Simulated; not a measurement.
# O6Tb2H6, PBE: a self-consistent calculation at fixed positions

Program: an electronic-structure code (development build), plane waves with its own PAW datasets. The cell is disordered. It was generated, and needn't be a real material.

## Input

Lengths are in Å, energies in eV and positions fractional. Keys for the starting density, mixing and convergence are left out.

```yaml
crystal:
  lattice:
    - [4.890463, 0.076677, -0.147138]
    - [0.223989, 5.113871, -0.527343]
    - [-0.053989, 0.512649, 5.617702]
  atoms:
    - { symbol: O, position: [0.068638, 0.203306, 0.102625] }
    - { symbol: O, position: [0.963061, 0.464867, 0.761279] }
    - { symbol: O, position: [0.825006, 0.452549, 0.204586] }
    - { symbol: O, position: [0.137544, 0.540021, 0.042669] }
    - { symbol: O, position: [0.718988, 0.42618, 0.505418] }
    - { symbol: O, position: [0.559047, 0.10739, 0.402082] }
    - { symbol: Tb, position: [0.060304, 0.840908, 0.444925] }
    - { symbol: Tb, position: [0.552508, 0.163977, 0.883792] }
    - { symbol: H, position: [0.344704, 0.444327, 0.249069] }
    - { symbol: H, position: [0.345636, 0.746089, 0.804851] }
    - { symbol: H, position: [0.22702, 0.282271, 0.401715] }
    - { symbol: H, position: [0.489598, 0.613267, 0.61622] }
    - { symbol: H, position: [0.595646, 0.64822, 0.85468] }
    - { symbol: H, position: [0.241189, 0.840761, 0.026327] }
kpoints:
  mp_grid: { grid: [4, 4, 3], shift: [0.5, 0.0, 0.0] }
magnetization:
  spin_polarized: false
scf:
  occupations: { method: fermi_dirac }
  lower_state_search: "off"
hamiltonian:
  pseudopotentials: { kind: paw }
  xc: pbe
basis:
  ecutwfc: 420
```

## Result

- Free energy: -23358.7648 eV per cell, -1668.4832 eV per atom (its zero depends on the PAW datasets)
- Energy extrapolated to zero smearing: -23357.8925 eV per cell
- Valence electrons: 80
- k-points at the start of the run: 24
- Spin: not polarised

Electrons near each atom are the smooth valence density's integral over a sphere (radii in Å: O 0.95, Tb 1.40, H 0.66). The spheres may overlap, only waves up to 11 Å⁻¹ are summed, and the values aren't ionic charges.

| Atom | Electrons |
|---|---|
| O 1 | 5.43 |
| O 2 | 5.38 |
| O 3 | 5.36 |
| O 4 | 5.40 |
| O 5 | 5.37 |
| O 6 | 5.41 |
| Tb 7 | 16.68 |
| Tb 8 | 16.68 |
| H 9 | 0.51 |
| H 10 | 0.56 |
| H 11 | 0.49 |
| H 12 | 0.52 |
| H 13 | 0.53 |
| H 14 | 0.54 |

Long-wave Fourier components of the smooth valence density, as its integral over the cell times exp(-iG·r), in electrons:

| h k l | d, Å | Re | Im |
|---|---|---|---|
| 0 0 1 | 5.637 | -1.18 | -1.84 |
| 0 1 0 | 5.136 | 0.06 | -11.0 |
| 1 0 0 | 4.880 | 7.31 | 3.55 |
| 0 1 -1 | 3.815 | -9.98 | -16.0 |
| 0 1 1 | 3.778 | 0.14 | -16.5 |
| 1 0 -1 | 3.760 | -5.21 | 9.62 |
| 1 1 0 | 3.652 | 1.72 | 12.5 |
| 1 0 1 | 3.623 | -12.3 | -13.9 |
| 1 -1 0 | 3.433 | -20.7 | -22.6 |
| 1 1 -1 | 3.115 | -8.45 | 5.71 |
| 1 1 1 | 3.017 | -18.4 | -4.24 |
| 1 -1 -1 | 2.958 | -7.08 | 20.8 |
| 1 -1 1 | 2.907 | -7.33 | 6.46 |
| 0 0 2 | 2.818 | 12.1 | 14.8 |

This state isn't known to be the ground state.
